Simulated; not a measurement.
# Tl3F3As, a composed functional: a self-consistent calculation at fixed positions

Program: an electronic-structure code (development build), plane waves with its own PAW datasets. The cell is a known structure type with other elements put in, at an estimated volume. It was generated, and needn't be a real material.

## Input

Lengths are in Å, energies in eV and positions fractional. Keys for the starting density, mixing and convergence are left out.

```yaml
crystal:
  lattice:
    - [4.555837, 2.63031, 2.182989]
    - [-4.555837, 2.63031, 2.182989]
    - [0.0, -5.26063, 2.182989]
  atoms:
    - { symbol: Tl, position: [0.2052, 0.2052, 0.5896] }
    - { symbol: Tl, position: [0.5896, 0.2052, 0.2052] }
    - { symbol: Tl, position: [0.2052, 0.5896, 0.2052] }
    - { symbol: F, position: [0.6532, 0.6532, 0.0376] }
    - { symbol: F, position: [0.0376, 0.6532, 0.6532] }
    - { symbol: F, position: [0.6532, 0.0376, 0.6532] }
    - { symbol: As, position: [0.745, 0.745, 0.745] }
kpoints:
  mp_grid: { grid: [4, 4, 4], shift: [0.5, 0.5, 0.5] }
magnetization:
  spin_polarized: false
scf:
  occupations: { method: fermi_dirac }
  lower_state_search: "off"
hamiltonian:
  pseudopotentials: { kind: paw }
  xc: { exchange: { rpw86: 0.27, b88: 0.73 }, correlation: pbe }
total_charge: 1
basis:
  ecutwfc: 420
```

## Result

- Free energy: -41806.4016 eV per cell, -5972.3431 eV per atom (its zero depends on the PAW datasets)
- Energy extrapolated to zero smearing: -41806.3947 eV per cell
- Valence electrons: 74
- k-points at the start of the run: 10
- Spin: not polarised

Electrons near each atom are the smooth valence density's integral over a sphere (radii in Å: Tl 1.40, F 0.96, As 1.40). The spheres may overlap, only waves up to 11 Å⁻¹ are summed, and the values aren't ionic charges.

| Atom | Electrons |
|---|---|
| Tl 1 | 11.08 |
| Tl 2 | 11.08 |
| Tl 3 | 11.08 |
| F 4 | 6.63 |
| F 5 | 6.63 |
| F 6 | 6.63 |
| As 7 | 13.76 |

Long-wave Fourier components of the smooth valence density, as its integral over the cell times exp(-iG·r), in electrons:

| h k l | d, Å | Re | Im |
|---|---|---|---|
| 0 0 1 | 5.040 | -4.40 | 7.73 |
| 1 0 0 | 5.040 | -4.40 | 7.73 |
| 0 1 0 | 5.040 | -4.40 | 7.73 |
| 0 1 -1 | 4.556 | 4.35 | 0.00 |
| 1 0 -1 | 4.556 | 4.35 | 0.00 |
| 1 -1 0 | 4.556 | 4.35 | 0.00 |
| 1 1 -1 | 3.380 | 0.47 | 17.3 |
| 1 -1 1 | 3.380 | 0.47 | 17.3 |
| 1 -1 -1 | 3.380 | 0.47 | -17.3 |
| 0 1 1 | 3.024 | -17.6 | 14.2 |
| 1 0 1 | 3.024 | -17.6 | 14.2 |
| 1 1 0 | 3.024 | -17.6 | 14.2 |
| 0 1 -2 | 2.714 | 1.98 | -6.62 |
| 0 2 -1 | 2.714 | 1.98 | 6.62 |

This state isn't known to be the ground state.
